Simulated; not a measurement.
# Sb6S4Cl4, r2SCAN: a self-consistent calculation at fixed positions

Program: an electronic-structure code (development build), plane waves with its own PAW datasets. The cell is a known structure type with other elements put in, then strained and with its atoms displaced. It was generated, and needn't be a real material.

## Input

Lengths are in Å, energies in eV and positions fractional. Keys for the starting density, mixing and convergence are left out.

```yaml
crystal:
  lattice:
    - [-4.675628, 4.529731, 4.251214]
    - [4.590092, -4.656005, 4.291952]
    - [4.438606, 4.418983, -4.377488]
  atoms:
    - { symbol: Sb, position: [0.228626, 0.53638, 0.306512] }
    - { symbol: Sb, position: [0.734755, 0.926527, 0.185054] }
    - { symbol: Sb, position: [0.332133, 0.219112, 0.558981] }
    - { symbol: Sb, position: [0.164493, 0.715767, 0.946163] }
    - { symbol: Sb, position: [0.560504, 0.273538, 0.225653] }
    - { symbol: Sb, position: [0.947491, 0.20535, 0.749946] }
    - { symbol: S, position: [0.537143, 0.549161, 0.517888] }
    - { symbol: S, position: [0.504014, 0.98875, 0.958279] }
    - { symbol: S, position: [0.963984, 0.496497, 0.994917] }
    - { symbol: S, position: [0.0111, 0.957346, 0.492069] }
    - { symbol: Cl, position: [0.003759, 0.022094, 0.02657] }
    - { symbol: Cl, position: [0.512626, 0.997971, 0.497782] }
    - { symbol: Cl, position: [0.492447, 0.507903, 0.011705] }
    - { symbol: Cl, position: [0.992382, 0.496775, 0.529064] }
kpoints:
  mp_grid: { grid: [3, 3, 3], shift: [0.5, 0.0, 0.5] }
magnetization:
  spin_polarized: false
scf:
  occupations: { method: fermi_dirac, width: 0.019 }
  lower_state_search: "off"
hamiltonian:
  pseudopotentials: { kind: paw }
  xc: r2scan
basis:
  ecutwfc: 500
```

## Result

- Free energy: -46945.3901 eV per cell, -3353.2422 eV per atom (its zero depends on the PAW datasets)
- Energy extrapolated to zero smearing: -46945.3866 eV per cell
- Valence electrons: 142
- k-points at the start of the run: 14
- Spin: not polarised

Electrons near each atom are the smooth valence density's integral over a sphere (radii in Å: Sb 1.40, S 1.32, Cl 1.28). The spheres may overlap, only waves up to 11 Å⁻¹ are summed, and the values aren't ionic charges.

| Atom | Electrons |
|---|---|
| Sb 1 | 13.09 |
| Sb 2 | 13.08 |
| Sb 3 | 13.08 |
| Sb 4 | 13.46 |
| Sb 5 | 13.10 |
| Sb 6 | 13.04 |
| S 7 | 5.41 |
| S 8 | 5.62 |
| S 9 | 5.94 |
| S 10 | 5.56 |
| Cl 11 | 6.17 |
| Cl 12 | 6.21 |
| Cl 13 | 6.19 |
| Cl 14 | 6.21 |

Long-wave Fourier components of the smooth valence density, as its integral over the cell times exp(-iG·r), in electrons:

| h k l | d, Å | Re | Im |
|---|---|---|---|
| 1 -1 0 | 6.523 | -6.26 | 11.8 |
| 0 1 -1 | 6.267 | -4.51 | 14.6 |
| 1 0 -1 | 6.265 | 1.42 | -12.6 |
| 0 0 1 | 6.185 | 2.65 | -13.4 |
| 0 1 0 | 6.138 | 0.41 | -13.8 |
| 1 0 0 | 6.084 | 0.88 | -10.8 |
| 1 -1 -1 | 4.509 | -12.9 | 5.09 |
| 1 -1 1 | 4.468 | -10.4 | 2.31 |
| 1 1 -1 | 4.270 | -14.0 | 3.42 |
| 1 -2 1 | 3.715 | -16.1 | -16.8 |
| 2 -1 -1 | 3.714 | -8.91 | 26.2 |
| 1 -2 0 | 3.699 | 19.8 | 15.2 |
| 2 -1 0 | 3.664 | -16.0 | 24.6 |
| 1 0 -2 | 3.622 | -15.0 | -25.9 |

This state isn't known to be the ground state.
